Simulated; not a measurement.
# YPd2Ge2, a composed functional: a self-consistent calculation at fixed positions

Program: an electronic-structure code (development build), plane waves with its own PAW datasets. The cell is a known structure type with other elements put in, at an estimated volume. It was generated, and needn't be a real material.

## Input

Lengths are in Å, energies in eV and positions fractional. Keys for the starting density, mixing and convergence are left out.

```yaml
crystal:
  lattice:
    - [0.0, 4.223405, 0.0]
    - [4.223405, 0.0, 0.0]
    - [2.111703, 2.111703, -4.867305]
  atoms:
    - { symbol: "Y", position: [0.0, 0.0, 0.0] }
    - { symbol: Pd, position: [0.75, 0.25, 0.5] }
    - { symbol: Pd, position: [0.25, 0.75, 0.5] }
    - { symbol: Ge, position: [0.376, 0.376, 0.248] }
    - { symbol: Ge, position: [0.624, 0.624, 0.752] }
kpoints:
  mp_grid: { grid: [3, 3, 3], shift: [0, 0, 0] }
magnetization:
  spin_polarized: false
scf:
  occupations: { method: fermi_dirac, width: 0.0356 }
hamiltonian:
  pseudopotentials: { kind: paw }
  xc:
    exchange: pbe
    correlation: pbe
    exx: { coeff: 0.383, omega: 0.101 }
basis:
  ecutwfc: 420
```

## Result

The hybrid ran on the mesh above. Its free energy and density were then corrected to a 5×5×4 mesh, by adding the change that a PBE run showed between the two meshes.

- Free energy: -26403.3186 eV per cell, -5280.6637 eV per atom (its zero depends on the PAW datasets)
- Valence electrons: 75
- k-points at the start of the run: 6
- Spin: not polarised

Electrons near each atom are the smooth valence density's integral over a sphere (radii in Å: Y 1.40, Pd 1.40, Ge 1.40). The spheres may overlap, only waves up to 11 Å⁻¹ are summed, and the values aren't ionic charges.

| Atom | Electrons |
|---|---|
| Y 1 | 8.73 |
| Pd 2 | 17.75 |
| Pd 3 | 17.75 |
| Ge 4 | 13.37 |
| Ge 5 | 13.37 |

Long-wave Fourier components of the smooth valence density, as its integral over the cell times exp(-iG·r), in electrons:

| h k l | d, Å | Re | Im |
|---|---|---|---|
| 0 0 1 | 4.867 | -22.1 | 0.00 |
| 0 1 0 | 3.874 | -8.97 | 0.00 |
| 1 0 0 | 3.874 | -8.97 | 0.00 |
| 0 1 1 | 3.874 | -8.97 | 0.00 |
| 1 0 1 | 3.874 | -8.97 | 0.00 |
| 1 1 1 | 2.986 | 1.01 | 0.00 |
| 1 -1 0 | 2.986 | 1.01 | 0.00 |
| 0 1 -1 | 2.573 | 16.4 | 0.00 |
| 1 0 -1 | 2.573 | 16.4 | 0.00 |
| 0 1 2 | 2.573 | 16.4 | 0.00 |
| 1 0 2 | 2.573 | 16.4 | 0.00 |
| 1 1 0 | 2.546 | 24.5 | 0.00 |
| 1 1 2 | 2.546 | 24.5 | 0.00 |
| 1 -1 1 | 2.546 | 24.5 | 0.00 |

This state isn't known to be the ground state.
